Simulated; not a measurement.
# Cl2O2Cs2, revPBE: a self-consistent calculation at fixed positions

Program: an electronic-structure code (development build), plane waves with its own PAW datasets. The cell is a known structure type with other elements put in, at an estimated volume. It was generated, and needn't be a real material.

## Input

Lengths are in Å, energies in eV and positions fractional. Keys for the starting density, mixing and convergence are left out.

```yaml
crystal:
  lattice:
    - [4.336962, 0.0, 0.0]
    - [0.0, 4.336962, 0.0]
    - [0.0, 0.0, 7.351151]
  atoms:
    - { symbol: Cl, position: [0.0, 0.5, 0.635] }
    - { symbol: Cl, position: [0.5, 0.0, 0.365] }
    - { symbol: O, position: [0.0, 0.0, 0.0] }
    - { symbol: O, position: [0.5, 0.5, 0.0] }
    - { symbol: Cs, position: [0.0, 0.5, 0.18] }
    - { symbol: Cs, position: [0.5, 0.0, 0.82] }
kpoints:
  mp_grid: { grid: [4, 4, 3], shift: [0.5, 0.5, 0.0] }
magnetization:
  spin_polarized: false
scf:
  occupations: { method: methfessel_paxton, width: 0.1042 }
  lower_state_search: "off"
hamiltonian:
  pseudopotentials: { kind: paw }
  xc: revpbe
basis:
  ecutwfc: 420
```

## Result

- Free energy: -14651.1315 eV per cell, -2441.8552 eV per atom (its zero depends on the PAW datasets)
- Energy extrapolated to zero smearing: -14651.1305 eV per cell
- Valence electrons: 44
- k-points at the start of the run: 6
- Spin: not polarised

Electrons near each atom are the smooth valence density's integral over a sphere (radii in Å: Cl 1.28, O 0.95, Cs 1.40). The spheres may overlap, only waves up to 11 Å⁻¹ are summed, and the values aren't ionic charges.

| Atom | Electrons |
|---|---|
| Cl 1 | 6.06 |
| Cl 2 | 6.06 |
| O 3 | 5.37 |
| O 4 | 5.37 |
| Cs 5 | 6.72 |
| Cs 6 | 6.72 |

Long-wave Fourier components of the smooth valence density, as its integral over the cell times exp(-iG·r), in electrons:

| h k l | d, Å | Re | Im |
|---|---|---|---|
| 0 0 1 | 7.351 | 9.37 | 0.00 |
| 0 1 1 | 3.735 | 0.00 | 1.02 |
| 0 1 -1 | 3.735 | 0.00 | -1.02 |
| 1 0 1 | 3.735 | 0.00 | -1.02 |
| 1 0 -1 | 3.735 | 0.00 | 1.02 |
| 0 0 2 | 3.676 | 3.32 | 0.00 |
| 1 1 0 | 3.067 | -4.46 | 0.00 |
| 1 -1 0 | 3.067 | -4.46 | 0.00 |
| 1 1 1 | 2.830 | 10.4 | 0.00 |
| 1 1 -1 | 2.830 | 10.4 | 0.00 |
| 1 -1 1 | 2.830 | 10.4 | 0.00 |
| 1 -1 -1 | 2.830 | 10.4 | 0.00 |
| 0 1 2 | 2.804 | 0.00 | 10.1 |
| 0 1 -2 | 2.804 | 0.00 | -10.1 |

This state isn't known to be the ground state.
